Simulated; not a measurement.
# LaCsNb2O7, PBE: a self-consistent calculation at fixed positions

Program: an electronic-structure code (development build), plane waves with its own PAW datasets. The cell matches entry 2004917 of the Crystallography Open Database, at 1.022 times its volume per atom.

## Input

Lengths are in Å, energies in eV and positions fractional. Keys for the starting density, mixing and convergence are left out.

```yaml
crystal:
  lattice:
    - [3.936908, 0.0, 0.0]
    - [0.0, 3.936908, 0.0]
    - [0.0, 0.0, 11.242552]
  atoms:
    - { symbol: La, position: [0.0, 0.0, 0.0] }
    - { symbol: Cs, position: [0.0, 0.0, 0.5] }
    - { symbol: Nb, position: [0.5, 0.5, 0.20139] }
    - { symbol: Nb, position: [0.5, 0.5, 0.79861] }
    - { symbol: O, position: [0.0, 0.5, 0.1634] }
    - { symbol: O, position: [0.5, 0.0, 0.1634] }
    - { symbol: O, position: [0.0, 0.5, 0.8366] }
    - { symbol: O, position: [0.5, 0.0, 0.8366] }
    - { symbol: O, position: [0.5, 0.5, 0.3569] }
    - { symbol: O, position: [0.5, 0.5, 0.6431] }
    - { symbol: O, position: [0.5, 0.5, 0.0] }
kpoints:
  mp_grid: { grid: [5, 5, 2], shift: [0.0, 0.0, 0.0] }
magnetization:
  spin_polarized: false
scf:
  occupations: { method: fermi_dirac }
  lower_state_search: "off"
hamiltonian:
  pseudopotentials: { kind: paw }
  xc: pbe
basis:
  ecutwfc: 420
```

## Result

- Free energy: -25011.3334 eV per cell, -2273.7576 eV per atom (its zero depends on the PAW datasets)
- Energy extrapolated to zero smearing: -25011.3333 eV per cell
- Valence electrons: 88
- k-points at the start of the run: 12
- Spin: not polarised

Electrons near each atom are the smooth valence density's integral over a sphere (radii in Å: La 1.40, Cs 1.40, Nb 1.40, O 0.95). The spheres may overlap, only waves up to 11 Å⁻¹ are summed, and the values aren't ionic charges.

| Atom | Electrons |
|---|---|
| La 1 | 8.09 |
| Cs 2 | 6.69 |
| Nb 3 | 12.25 |
| Nb 4 | 12.25 |
| O 5 | 5.76 |
| O 6 | 5.76 |
| O 7 | 5.76 |
| O 8 | 5.76 |
| O 9 | 5.75 |
| O 10 | 5.75 |
| O 11 | 5.68 |

Long-wave Fourier components of the smooth valence density, as its integral over the cell times exp(-iG·r), in electrons:

| h k l | d, Å | Re | Im |
|---|---|---|---|
| 0 0 1 | 11.243 | 20.0 | 0.00 |
| 0 0 2 | 5.621 | -9.93 | 0.00 |
| 0 1 0 | 3.937 | -22.1 | 0.00 |
| 1 0 0 | 3.937 | -22.1 | 0.00 |
| 0 0 3 | 3.748 | -17.5 | 0.00 |
| 0 1 1 | 3.716 | -2.47 | 0.00 |
| 0 1 -1 | 3.716 | -2.47 | 0.00 |
| 1 0 1 | 3.716 | -2.47 | 0.00 |
| 1 0 -1 | 3.716 | -2.47 | 0.00 |
| 0 1 2 | 3.225 | 17.0 | 0.00 |
| 0 1 -2 | 3.225 | 17.0 | 0.00 |
| 1 0 2 | 3.225 | 17.0 | 0.00 |
| 1 0 -2 | 3.225 | 17.0 | 0.00 |
| 0 0 4 | 2.811 | -2.83 | 0.00 |

This state isn't known to be the ground state.
